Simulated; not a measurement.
# Cs2F2, PBE: a self-consistent calculation at fixed positions

Program: an electronic-structure code (development build), plane waves with its own PAW datasets. The cell is strained, with displaced atoms. It was generated, and needn't be a real material.

## Input

Lengths are in Å, energies in eV and positions fractional. Keys for the starting density, mixing and convergence are left out.

```yaml
crystal:
  lattice:
    - [-3.037415, 6.023009, 3.057732]
    - [3.029499, 0.009139, 3.031537]
    - [3.008589, 2.982067, 0.03005]
  atoms:
    - { symbol: Cs, position: [0.988224, 0.936942, 0.98952] }
    - { symbol: Cs, position: [0.52863, 0.5206, 0.012408] }
    - { symbol: F, position: [0.224583, 0.725921, 0.555436] }
    - { symbol: F, position: [0.738572, 0.145616, 0.616278] }
kpoints:
  mp_grid: { grid: [3, 5, 5], shift: [0.5, 0.5, 0.5] }
magnetization:
  spin_polarized: false
scf:
  occupations: { method: fermi_dirac }
  lower_state_search: "off"
hamiltonian:
  pseudopotentials: { kind: paw }
  xc: pbe
basis:
  ecutwfc: 420
```

## Result

- Free energy: -12962.8325 eV per cell, -3240.7081 eV per atom (its zero depends on the PAW datasets)
- Energy extrapolated to zero smearing: -12962.8325 eV per cell
- Valence electrons: 32
- k-points at the start of the run: 38
- Spin: not polarised

Electrons near each atom are the smooth valence density's integral over a sphere (radii in Å: Cs 1.40, F 0.96). The spheres may overlap, only waves up to 11 Å⁻¹ are summed, and the values aren't ionic charges.

| Atom | Electrons |
|---|---|
| Cs 1 | 6.73 |
| Cs 2 | 6.72 |
| F 3 | 6.66 |
| F 4 | 6.70 |

Long-wave Fourier components of the smooth valence density, as the integral over the cell of the density times exp(-iG·r), in electrons:

| h k l | d, Å | Re | Im |
|---|---|---|---|
| 1 0 0 | 6.997 | 0.72 | 1.82 |
| 0 1 1 | 3.643 | -1.08 | 2.78 |
| 0 1 0 | 3.636 | 2.52 | 3.35 |
| 1 0 1 | 3.593 | -2.48 | 2.79 |
| 2 0 0 | 3.499 | -4.09 | -3.53 |
| 1 1 1 | 3.492 | -4.99 | 0.77 |
| 1 -1 0 | 3.478 | -3.40 | 1.80 |
| 0 0 1 | 3.446 | -2.38 | 5.93 |
| 1 1 0 | 3.023 | 15.2 | 5.94 |
| 1 -1 -1 | 3.021 | 16.8 | 1.72 |
| 2 0 1 | 2.994 | 15.9 | -3.91 |
| 2 1 1 | 2.779 | -0.34 | 2.76 |
| 2 -1 0 | 2.768 | -3.48 | 0.59 |
| 1 0 -1 | 2.754 | 1.24 | 1.24 |

This state isn't known to be the ground state.
